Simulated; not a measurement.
# Ba2Mg2F8, r2SCAN: a self-consistent calculation at fixed positions

Program: an electronic-structure code (development build), plane waves with its own PAW datasets. The cell matches entry 2104452 of the Crystallography Open Database, at 0.994 times its volume per atom.

## Input

Lengths are in Å, energies in eV and positions fractional. Keys for the starting density, mixing and convergence are left out.

```yaml
crystal:
  lattice:
    - [4.116122, 0.0, 0.0]
    - [2.058061, -7.236665, 0.0]
    - [0.0, 0.0, -5.806395]
  atoms:
    - { symbol: Ba, position: [0.85167, 0.29666, 0.4638] }
    - { symbol: Ba, position: [0.14833, 0.70334, 0.9638] }
    - { symbol: Mg, position: [0.41428, 0.17144, 0.0] }
    - { symbol: Mg, position: [0.58572, 0.82856, 0.5] }
    - { symbol: F, position: [0.3044, 0.3912, 0.1947] }
    - { symbol: F, position: [0.6956, 0.6088, 0.6947] }
    - { symbol: F, position: [0.3346, 0.3308, 0.7347] }
    - { symbol: F, position: [0.6654, 0.6692, 0.2347] }
    - { symbol: F, position: [0.475, 0.05, 0.3105] }
    - { symbol: F, position: [0.525, 0.95, 0.8105] }
    - { symbol: F, position: [0.9212, 0.1576, 0.0079] }
    - { symbol: F, position: [0.0788, 0.8424, 0.5079] }
kpoints:
  mp_grid: { grid: [5, 3, 3], shift: [0.5, 0.0, 0.5] }
magnetization:
  spin_polarized: false
scf:
  occupations: { method: fermi_dirac }
  lower_state_search: "off"
hamiltonian:
  pseudopotentials: { kind: paw }
  xc: r2scan
basis:
  ecutwfc: 500
```

## Result

- Free energy: -22284.7705 eV per cell, -1857.0642 eV per atom (its zero depends on the PAW datasets)
- Energy extrapolated to zero smearing: -22284.7705 eV per cell
- Valence electrons: 96
- k-points at the start of the run: 16
- Spin: not polarised

Electrons near each atom are the smooth valence density's integral over a sphere (radii in Å: Ba 1.40, Mg 1.40, F 0.96). The spheres may overlap, only waves up to 11 Å⁻¹ are summed, and the values aren't ionic charges.

| Atom | Electrons |
|---|---|
| Ba 1 | 7.34 |
| Ba 2 | 7.34 |
| Mg 3 | 9.95 |
| Mg 4 | 9.95 |
| F 5 | 6.78 |
| F 6 | 6.78 |
| F 7 | 6.78 |
| F 8 | 6.78 |
| F 9 | 6.79 |
| F 10 | 6.79 |
| F 11 | 6.76 |
| F 12 | 6.76 |

Long-wave Fourier components of the smooth valence density, as its integral over the cell times exp(-iG·r), in electrons:

| h k l | d, Å | Re | Im |
|---|---|---|---|
| 0 1 0 | 7.237 | 7.22 | 0.00 |
| 0 1 1 | 4.529 | -3.23 | -14.4 |
| 0 1 -1 | 4.529 | 3.23 | -14.4 |
| 1 0 0 | 3.959 | -19.1 | 0.00 |
| 1 1 0 | 3.959 | -19.1 | 0.00 |
| 0 2 0 | 3.618 | -15.1 | 0.00 |
| 1 0 1 | 3.271 | -0.28 | -10.3 |
| 1 0 -1 | 3.271 | 0.28 | -10.3 |
| 1 1 1 | 3.271 | 0.28 | 10.3 |
| 1 1 -1 | 3.271 | -0.28 | 10.3 |
| 1 2 0 | 3.131 | 5.62 | 0.00 |
| 1 -1 0 | 3.131 | 5.63 | 0.00 |
| 0 2 1 | 3.071 | -4.95 | -20.8 |
| 0 2 -1 | 3.071 | 4.95 | -20.8 |

This state isn't known to be the ground state.
